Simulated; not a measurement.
# Zr6Sn2Fe, revPBE: a self-consistent calculation at fixed positions

Program: an electronic-structure code (development build), plane waves with its own PAW datasets. The cell is a known structure type with other elements put in, then strained and with its atoms displaced. It was generated, and needn't be a real material.

## Input

Lengths are in Å, energies in eV and positions fractional. Keys for the starting density, mixing and convergence are left out.

```yaml
crystal:
  lattice:
    - [8.610501, -0.116846, 0.01295]
    - [-4.406443, 7.450288, -0.012377]
    - [0.005494, -0.002891, 3.59248]
  atoms:
    - { symbol: Zr, position: [0.262198, 0.007889, 0.457206] }
    - { symbol: Zr, position: [0.746392, 0.735214, 0.501043] }
    - { symbol: Zr, position: [0.006604, 0.257258, 0.50823] }
    - { symbol: Sn, position: [0.330825, 0.663276, 0.490384] }
    - { symbol: Sn, position: [0.667738, 0.33376, 0.492031] }
    - { symbol: Fe, position: [0.998444, 0.999248, 0.003926] }
    - { symbol: Zr, position: [0.591697, 0.977681, 0.976959] }
    - { symbol: Zr, position: [0.401656, 0.388543, 0.99325] }
    - { symbol: Zr, position: [0.997471, 0.601123, 0.009606] }
kpoints:
  mp_grid: { grid: [3, 3, 5], shift: [0.0, 0.5, 0.5] }
magnetization:
  spin_polarized: false
scf:
  occupations: { method: fermi_dirac }
  lower_state_search: "off"
hamiltonian:
  pseudopotentials: { kind: paw }
  xc: revpbe
basis:
  ecutwfc: 420
```

## Result

- Free energy: -41678.2741 eV per cell, -4630.9193 eV per atom (its zero depends on the PAW datasets)
- Energy extrapolated to zero smearing: -41678.0797 eV per cell
- Valence electrons: 116
- k-points at the start of the run: 23
- Spin: not polarised

Electrons near each atom are the smooth valence density's integral over a sphere (radii in Å: Zr 1.40, Sn 1.40, Fe 1.40). The spheres may overlap, only waves up to 11 Å⁻¹ are summed, and the values aren't ionic charges.

| Atom | Electrons |
|---|---|
| Zr 1 | 9.82 |
| Zr 2 | 9.82 |
| Zr 3 | 9.80 |
| Sn 4 | 12.31 |
| Sn 5 | 12.30 |
| Fe 6 | 15.47 |
| Zr 7 | 9.79 |
| Zr 8 | 9.82 |
| Zr 9 | 9.80 |

Long-wave Fourier components of the smooth valence density, as its integral over the cell times exp(-iG·r), in electrons:

| h k l | d, Å | Re | Im |
|---|---|---|---|
| 1 -1 0 | 7.528 | 6.88 | -0.94 |
| 0 1 0 | 7.390 | 5.20 | 0.34 |
| 1 0 0 | 7.352 | 5.34 | -0.52 |
| 1 -2 0 | 4.327 | 16.2 | 2.91 |
| 2 -1 0 | 4.304 | 15.7 | 0.28 |
| 1 1 0 | 4.226 | 12.4 | -0.59 |
| 2 -2 0 | 3.764 | 5.86 | -1.89 |
| 0 2 0 | 3.695 | 6.70 | 0.79 |
| 2 0 0 | 3.676 | 8.12 | 0.81 |
| 0 0 1 | 3.592 | -6.01 | -1.94 |
| 1 -1 1 | 3.247 | 8.30 | 0.15 |
| 1 -1 -1 | 3.238 | 13.8 | -0.13 |
| 0 1 -1 | 3.233 | 11.3 | 1.52 |
| 1 0 1 | 3.230 | 8.53 | -0.73 |

This state isn't known to be the ground state.
